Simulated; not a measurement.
# N2S2O2B2, PBEsol: a self-consistent calculation at fixed positions

Program: an electronic-structure code (development build), plane waves with its own PAW datasets. The cell is a known structure type with other elements put in, at an estimated volume. It was generated, and needn't be a real material.

## Input

Lengths are in Å, energies in eV and positions fractional. Keys for the starting density, mixing and convergence are left out.

```yaml
crystal:
  lattice:
    - [5.491986, 0.0, 0.0]
    - [0.0, 6.394105, 0.0]
    - [0.0, 0.0, 3.42785]
  atoms:
    - { symbol: "N", position: [0.7865, 0.25, 0.2211] }
    - { symbol: "N", position: [0.2135, 0.75, 0.7789] }
    - { symbol: S, position: [0.0, 0.0, 0.0] }
    - { symbol: S, position: [0.0, 0.5, 0.0] }
    - { symbol: O, position: [0.3772, 0.25, 0.4415] }
    - { symbol: O, position: [0.6228, 0.75, 0.5585] }
    - { symbol: B, position: [0.5792, 0.25, 0.3259] }
    - { symbol: B, position: [0.4208, 0.75, 0.6741] }
kpoints:
  mp_grid: { grid: [4, 3, 5], shift: [0.5, 0.5, 0.0] }
magnetization:
  spin_polarized: false
scf:
  occupations: { method: fermi_dirac }
  lower_state_search: "off"
hamiltonian:
  pseudopotentials: { kind: paw }
  xc: pbesol
basis:
  ecutwfc: 420
```

## Result

- Free energy: -3944.8007 eV per cell, -493.1001 eV per atom (its zero depends on the PAW datasets)
- Energy extrapolated to zero smearing: -3944.7213 eV per cell
- Valence electrons: 40
- k-points at the start of the run: 20
- Spin: not polarised

Electrons near each atom are the smooth valence density's integral over a sphere (radii in Å: N 1.02, S 1.32, O 0.95, B 1.15). The spheres may overlap, only waves up to 11 Å⁻¹ are summed, and the values aren't ionic charges.

| Atom | Electrons |
|---|---|
| N 1 | 5.12 |
| N 2 | 5.12 |
| S 3 | 4.77 |
| S 4 | 4.77 |
| O 5 | 5.87 |
| O 6 | 5.87 |
| B 7 | 5.81 |
| B 8 | 5.81 |

Long-wave Fourier components of the smooth valence density, as its integral over the cell times exp(-iG·r), in electrons:

| h k l | d, Å | Re | Im |
|---|---|---|---|
| 1 0 0 | 5.492 | -0.81 | 0.00 |
| 1 1 0 | 4.166 | 2.37 | 0.00 |
| 1 -1 0 | 4.166 | -2.37 | 0.00 |
| 0 0 1 | 3.428 | -3.23 | 0.00 |
| 0 2 0 | 3.197 | -13.8 | 0.00 |
| 0 1 1 | 3.021 | -12.1 | 0.00 |
| 0 1 -1 | 3.021 | 12.1 | 0.00 |
| 1 0 1 | 2.908 | 16.8 | 0.00 |
| 1 0 -1 | 2.908 | 6.39 | 0.00 |
| 1 2 0 | 2.763 | 10.8 | 0.00 |
| 1 -2 0 | 2.763 | 10.8 | 0.00 |
| 2 0 0 | 2.746 | -0.33 | 0.00 |
| 1 1 1 | 2.647 | 8.34 | 0.00 |
| 1 1 -1 | 2.647 | 3.40 | 0.00 |

This state isn't known to be the ground state.
